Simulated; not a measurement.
# La2Bi4O8I2, r2SCAN: a self-consistent calculation at fixed positions

Program: an electronic-structure code (development build), plane waves with its own PAW datasets. The cell is a slab in vacuum. It was generated, and needn't be a real material.

## Input

Lengths are in Å, energies in eV and positions fractional. Keys for the starting density, mixing and convergence are left out.

```yaml
crystal:
  lattice:
    - [9.61966, 0.0, 0.0]
    - [-0.006721, 3.940876, 0.0]
    - [0.0, 0.0, 20.773338]
  atoms:
    - { symbol: La, position: [0.987072, 0.027591, 0.144771] }
    - { symbol: La, position: [0.99854, 0.025034, 0.325926] }
    - { symbol: Bi, position: [0.729254, 0.511723, 0.049047] }
    - { symbol: Bi, position: [0.722931, 0.503237, 0.233408] }
    - { symbol: Bi, position: [0.267856, 0.475778, 0.04455] }
    - { symbol: Bi, position: [0.248203, 0.512445, 0.239447] }
    - { symbol: O, position: [0.835379, 0.520422, 0.139282] }
    - { symbol: O, position: [0.817998, 0.52872, 0.329837] }
    - { symbol: O, position: [0.848089, 0.975284, 0.043898] }
    - { symbol: O, position: [0.830689, 0.001345, 0.239685] }
    - { symbol: O, position: [0.138452, 0.500859, 0.142825] }
    - { symbol: O, position: [0.13335, 0.524335, 0.333276] }
    - { symbol: O, position: [0.143914, 0.00281, 0.046448] }
    - { symbol: O, position: [0.138274, 0.005714, 0.235949] }
    - { symbol: I, position: [0.494335, 0.015113, 0.144742] }
    - { symbol: I, position: [0.488856, 0.011992, 0.32825] }
kpoints:
  mp_grid: { grid: [2, 5, 1], shift: [0.0, 0.0, 0.0] }
magnetization:
  spin_polarized: false
scf:
  occupations: { method: fermi_dirac }
  lower_state_search: "off"
hamiltonian:
  pseudopotentials: { kind: paw }
  xc: r2scan
basis:
  ecutwfc: 500
```

## Result

- Free energy: -81784.1289 eV per cell, -5111.5081 eV per atom (its zero depends on the PAW datasets)
- Energy extrapolated to zero smearing: -81784.0788 eV per cell
- Valence electrons: 164
- k-points at the start of the run: 6
- Spin: not polarised

Electrons near each atom are the smooth valence density's integral over a sphere (radii in Å: La 1.40, Bi 1.40, O 0.95, I 1.40). The spheres may overlap, only waves up to 11 Å⁻¹ are summed, and the values aren't ionic charges.

| Atom | Electrons |
|---|---|
| La 1 | 8.28 |
| La 2 | 8.26 |
| Bi 3 | 12.69 |
| Bi 4 | 12.76 |
| Bi 5 | 12.56 |
| Bi 6 | 12.70 |
| O 7 | 5.75 |
| O 8 | 5.58 |
| O 9 | 5.61 |
| O 10 | 5.73 |
| O 11 | 5.68 |
| O 12 | 5.67 |
| O 13 | 5.57 |
| O 14 | 5.78 |
| I 15 | 15.10 |
| I 16 | 15.05 |

Long-wave Fourier components of the smooth valence density, as the integral over the cell of the density times exp(-iG·r), in electrons:

| h k l | d, Å | Re | Im |
|---|---|---|---|
| 0 0 1 | 20.773 | 48.7 | -119 |
| 0 0 2 | 10.387 | -35.7 | -33.5 |
| 1 0 0 | 9.620 | 8.76 | 1.39 |
| 1 0 1 | 8.729 | 5.83 | -4.51 |
| 1 0 -1 | 8.729 | 3.19 | 6.74 |
| 1 0 2 | 7.058 | 1.32 | -3.63 |
| 1 0 -2 | 7.058 | -2.95 | 2.38 |
| 0 0 3 | 6.924 | 18.3 | -4.51 |
| 1 0 3 | 5.620 | 2.38 | -0.73 |
| 1 0 -3 | 5.620 | 0.97 | -3.24 |
| 0 0 4 | 5.193 | 3.64 | -35.9 |
| 2 0 0 | 4.810 | -17.0 | -3.06 |
| 2 0 1 | 4.686 | -25.5 | 4.44 |
| 2 0 -1 | 4.686 | -19.2 | -5.02 |

This state isn't known to be the ground state.
